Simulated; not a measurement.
# Pd3Ca, PBE with spin-orbit coupling: a self-consistent calculation at fixed positions

Program: an electronic-structure code (development build), plane waves with its own PAW datasets. The cell is a known structure type with other elements put in, then strained and with its atoms displaced. It was generated, and needn't be a real material.

## Input

Lengths are in Å, energies in eV and positions fractional. Keys for the starting density, mixing and convergence are left out.

```yaml
crystal:
  lattice:
    - [4.155311, -0.001459, 0.065001]
    - [-0.001459, 4.187653, -0.039877]
    - [0.065001, -0.039877, 4.181111]
  atoms:
    - { symbol: Pd, position: [0.99662, 0.490576, 0.507725] }
    - { symbol: Pd, position: [0.540575, 0.960452, 0.543127] }
    - { symbol: Pd, position: [0.50013, 0.496348, 0.919613] }
    - { symbol: Ca, position: [0.025355, 0.983089, 0.999661] }
kpoints:
  mp_grid: { grid: [4, 4, 4], shift: [0.5, 0.5, 0.0] }
magnetization:
  noncollinear: true
  spin_orbit: true
scf:
  occupations: { method: fermi_dirac }
hamiltonian:
  pseudopotentials: { kind: paw_fr }
  xc: pbe
basis:
  ecutwfc: 420
```

## Result

- Free energy: -22743.1090 eV per cell, -5685.7773 eV per atom (its zero depends on the PAW datasets)
- Energy extrapolated to zero smearing: -22743.0547 eV per cell
- Valence electrons: 64
- k-points at the start of the run: 32
- Spin: spinor wavefunctions, with every site's spin moment under 0.01 μB

Electrons near each atom are the smooth valence density's integral over a sphere (radii in Å: Pd 1.40, Ca 1.40). The spheres may overlap, only waves up to 11 Å⁻¹ are summed, and the values aren't ionic charges.

| Atom | Electrons |
|---|---|
| Pd 1 | 17.24 |
| Pd 2 | 17.30 |
| Pd 3 | 17.31 |
| Ca 4 | 8.66 |

Long-wave Fourier components of the smooth valence density, as its integral over the cell times exp(-iG·r), in electrons:

| h k l | d, Å | Re | Im |
|---|---|---|---|
| 0 1 0 | 4.187 | -7.61 | 3.10 |
| 0 0 1 | 4.179 | -8.42 | 11.4 |
| 1 0 0 | 4.154 | -6.77 | 2.77 |
| 1 0 1 | 2.993 | -6.19 | -12.0 |
| 0 1 -1 | 2.986 | -3.24 | 1.43 |
| 1 -1 0 | 2.949 | -4.71 | 4.26 |
| 1 1 0 | 2.949 | -5.92 | -0.88 |
| 0 1 1 | 2.930 | -4.39 | -4.76 |
| 1 0 -1 | 2.901 | -4.51 | 4.00 |
| 1 -1 1 | 2.451 | 29.5 | -4.33 |
| 1 1 1 | 2.419 | 31.4 | 2.22 |
| 1 1 -1 | 2.399 | 31.2 | -0.93 |
| 1 -1 -1 | 2.370 | 30.6 | -7.86 |
| 0 2 0 | 2.094 | 26.5 | 5.90 |

This state isn't known to be the ground state.
